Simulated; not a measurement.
# O2GaRb, a composed functional: a self-consistent calculation at fixed positions

Program: an electronic-structure code (development build), plane waves with its own PAW datasets. The cell is a known structure type with other elements put in, at an estimated volume, with no exact symmetry. It was generated, and needn't be a real material.

## Input

Lengths are in Å, energies in eV and positions fractional. Keys for the starting density, mixing and convergence are left out.

```yaml
crystal:
  lattice:
    - [3.35270353, -0.02313868, 0.02141842]
    - [-1.69639012, 2.95982189, 0.0137414]
    - [-1.64288506, 1.04724097, 6.24474965]
  atoms:
    - { symbol: O, position: [0.192364, 0.760942, 0.668319] }
    - { symbol: O, position: [0.824897, 0.276553, 0.336965] }
    - { symbol: Ga, position: [0.505178, 0.48, 0.509067] }
    - { symbol: Rb, position: [0.045726, 0.016647, 0.998556] }
kpoints:
  mp_grid: { grid: [6, 6, 3], shift: [0.5, 0.0, 0.5] }
magnetization:
  spin_polarized: false
scf:
  occupations: { method: fermi_dirac }
  lower_state_search: "off"
hamiltonian:
  pseudopotentials: { kind: paw }
  xc: { exchange: rpw86, correlation: lyp }
basis:
  ecutwfc: 420
```

## Result

- Free energy: -8266.0662 eV per cell, -2066.5165 eV per atom (its zero depends on the PAW datasets)
- Energy extrapolated to zero smearing: -8266.0661 eV per cell
- Valence electrons: 34
- k-points at the start of the run: 54
- Spin: not polarised

Electrons near each atom are the smooth valence density's integral over a sphere (radii in Å: O 0.95, Ga 1.40, Rb 1.40). The spheres may overlap, only waves up to 11 Å⁻¹ are summed, and the values aren't ionic charges.

| Atom | Electrons |
|---|---|
| O 1 | 5.60 |
| O 2 | 5.58 |
| Ga 3 | 11.88 |
| Rb 4 | 7.55 |

Long-wave Fourier components of the smooth valence density, as the integral over the cell of the density times exp(-iG·r), in electrons:

| h k l | d, Å | Re | Im |
|---|---|---|---|
| 0 0 1 | 6.246 | -10.2 | 0.80 |
| 0 0 2 | 3.123 | 8.82 | -0.80 |
| 0 1 0 | 2.904 | -5.21 | -1.45 |
| 1 -1 -1 | 2.895 | -3.42 | 0.24 |
| 1 0 0 | 2.871 | -1.40 | -1.03 |
| 0 1 1 | 2.825 | 5.24 | 1.21 |
| 1 -1 0 | 2.800 | 4.18 | -2.56 |
| 1 0 -1 | 2.752 | 3.60 | -0.55 |
| 1 0 1 | 2.486 | 15.7 | -1.91 |
| 1 -1 -2 | 2.482 | 17.2 | -0.39 |
| 0 1 -1 | 2.476 | 17.9 | 0.41 |
| 0 1 2 | 2.336 | 1.38 | -1.32 |
| 1 -1 1 | 2.312 | 0.69 | 1.46 |
| 1 0 -2 | 2.271 | -0.97 | -1.49 |

This state isn't known to be the ground state.
